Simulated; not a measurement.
# Ge2Ag2K, a composed functional: a self-consistent calculation at fixed positions

Program: an electronic-structure code (development build), plane waves with its own PAW datasets. The cell is a known structure type with other elements put in, then strained and with its atoms displaced. It was generated, and needn't be a real material.

## Input

Lengths are in Å, energies in eV and positions fractional. Keys for the starting density, mixing and convergence are left out.

```yaml
crystal:
  lattice:
    - [-0.064839, 4.485702, -0.015254]
    - [4.790671, -0.064839, -0.016823]
    - [2.38255, 2.228234, -5.376901]
  atoms:
    - { symbol: Ge, position: [0.433652, 0.459395, 0.198978] }
    - { symbol: Ge, position: [0.624193, 0.663605, 0.804601] }
    - { symbol: Ag, position: [0.804247, 0.247194, 0.477468] }
    - { symbol: Ag, position: [0.236675, 0.787278, 0.536147] }
    - { symbol: K, position: [0.993186, 0.03224, 0.979645] }
kpoints:
  mp_grid: { grid: [4, 4, 4], shift: [0.5, 0.5, 0.0] }
magnetization:
  spin_polarized: false
scf:
  occupations: { method: gaussian, width: 0.0101 }
  lower_state_search: "off"
hamiltonian:
  pseudopotentials: { kind: paw }
  xc:
    exchange: { pbe: { weight: 1.0, kappa: 0.592, mu: 0.2463 } }
    correlation: pbe
basis:
  ecutwfc: 420
```

## Result

- Free energy: -25355.0756 eV per cell, -5071.0151 eV per atom (its zero depends on the PAW datasets)
- Energy extrapolated to zero smearing: -25355.0756 eV per cell
- Valence electrons: 75
- k-points at the start of the run: 32
- Spin: not polarised

Electrons near each atom are the smooth valence density's integral over a sphere (radii in Å: Ge 1.40, Ag 1.40, K 1.40). The spheres may overlap, only waves up to 11 Å⁻¹ are summed, and the values aren't ionic charges.

| Atom | Electrons |
|---|---|
| Ge 1 | 13.09 |
| Ge 2 | 13.17 |
| Ag 3 | 18.03 |
| Ag 4 | 18.03 |
| K 5 | 7.90 |

Long-wave Fourier components of the smooth valence density, as its integral over the cell times exp(-iG·r), in electrons:

| h k l | d, Å | Re | Im |
|---|---|---|---|
| 0 0 1 | 5.361 | -17.3 | 2.23 |
| 0 1 1 | 4.385 | -20.4 | 8.31 |
| 0 1 0 | 4.361 | -6.81 | 5.21 |
| 1 0 1 | 4.147 | -12.3 | 4.69 |
| 1 0 0 | 4.127 | -5.61 | 2.81 |
| 1 -1 0 | 3.320 | -0.13 | 6.01 |
| 1 1 1 | 3.228 | -3.23 | -3.90 |
| 0 1 2 | 2.874 | 20.7 | -3.95 |
| 0 1 -1 | 2.854 | 11.3 | -3.74 |
| 1 -1 1 | 2.823 | 33.4 | 1.25 |
| 1 -1 -1 | 2.823 | 32.2 | 2.51 |
| 1 0 2 | 2.804 | 6.31 | 1.05 |
| 1 0 -1 | 2.785 | 0.20 | -0.42 |
| 1 1 2 | 2.778 | 31.3 | -10.2 |

This state isn't known to be the ground state.
